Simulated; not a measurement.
# Y2Ni4, HSE06: a self-consistent calculation at fixed positions

Program: an electronic-structure code (development build), plane waves with its own PAW datasets. The cell is a known structure type with other elements put in, at an estimated volume. It was generated, and needn't be a real material.

## Input

Lengths are in Å, energies in eV and positions fractional. Keys for the starting density, mixing and convergence are left out.

```yaml
crystal:
  lattice:
    - [0.0, 3.636961, 3.636961]
    - [3.636961, 0.0, 3.636961]
    - [3.636961, 3.636961, 0.0]
  atoms:
    - { symbol: "Y", position: [0.0, 0.0, 0.0] }
    - { symbol: "Y", position: [0.25, 0.25, 0.25] }
    - { symbol: Ni, position: [0.625, 0.625, 0.625] }
    - { symbol: Ni, position: [0.125, 0.625, 0.625] }
    - { symbol: Ni, position: [0.625, 0.625, 0.125] }
    - { symbol: Ni, position: [0.625, 0.125, 0.625] }
kpoints:
  mp_grid: { grid: [3, 3, 3], shift: [0, 0, 0] }
magnetization:
  spin_polarized: false
scf:
  occupations: { method: fermi_dirac, width: 0.0734 }
hamiltonian:
  pseudopotentials: { kind: paw }
  xc: hse06
basis:
  ecutwfc: 420
```

## Result

The hybrid ran on the mesh above. Its free energy and density were then corrected to a 4×4×4 mesh, by adding the change that a PBE run showed between the two meshes.

- Free energy: -31054.7269 eV per cell, -5175.7878 eV per atom (its zero depends on the PAW datasets)
- Valence electrons: 94
- k-points at the start of the run: 4
- Spin: not polarised

Electrons near each atom are the smooth valence density's integral over a sphere (radii in Å: Y 1.40, Ni 1.38). The spheres may overlap, only waves up to 11 Å⁻¹ are summed, and the values aren't ionic charges.

| Atom | Electrons |
|---|---|
| Y 1 | 8.97 |
| Y 2 | 8.97 |
| Ni 3 | 17.74 |
| Ni 4 | 17.74 |
| Ni 5 | 17.74 |
| Ni 6 | 17.74 |

Long-wave Fourier components of the smooth valence density, as its integral over the cell times exp(-iG·r), in electrons:

| h k l | d, Å | Re | Im |
|---|---|---|---|
| 1 1 1 | 4.200 | -14.8 | -14.8 |
| 0 0 1 | 4.200 | -14.8 | 14.8 |
| 0 1 0 | 4.200 | -14.8 | 14.8 |
| 1 0 0 | 4.200 | -14.8 | 14.8 |
| 1 1 2 | 2.572 | 8.52 | 0.00 |
| 1 2 1 | 2.572 | 8.52 | 0.00 |
| 1 -1 0 | 2.572 | 8.52 | 0.00 |
| 2 1 1 | 2.572 | 8.52 | 0.00 |
| 0 1 -1 | 2.572 | 8.52 | 0.00 |
| 1 0 -1 | 2.572 | 8.52 | 0.00 |
| 0 1 2 | 2.193 | 19.4 | 19.4 |
| 0 2 1 | 2.193 | 19.4 | 19.4 |
| 1 0 2 | 2.193 | 19.4 | 19.4 |
| 1 1 -1 | 2.193 | 19.4 | -19.4 |

This state isn't known to be the ground state.
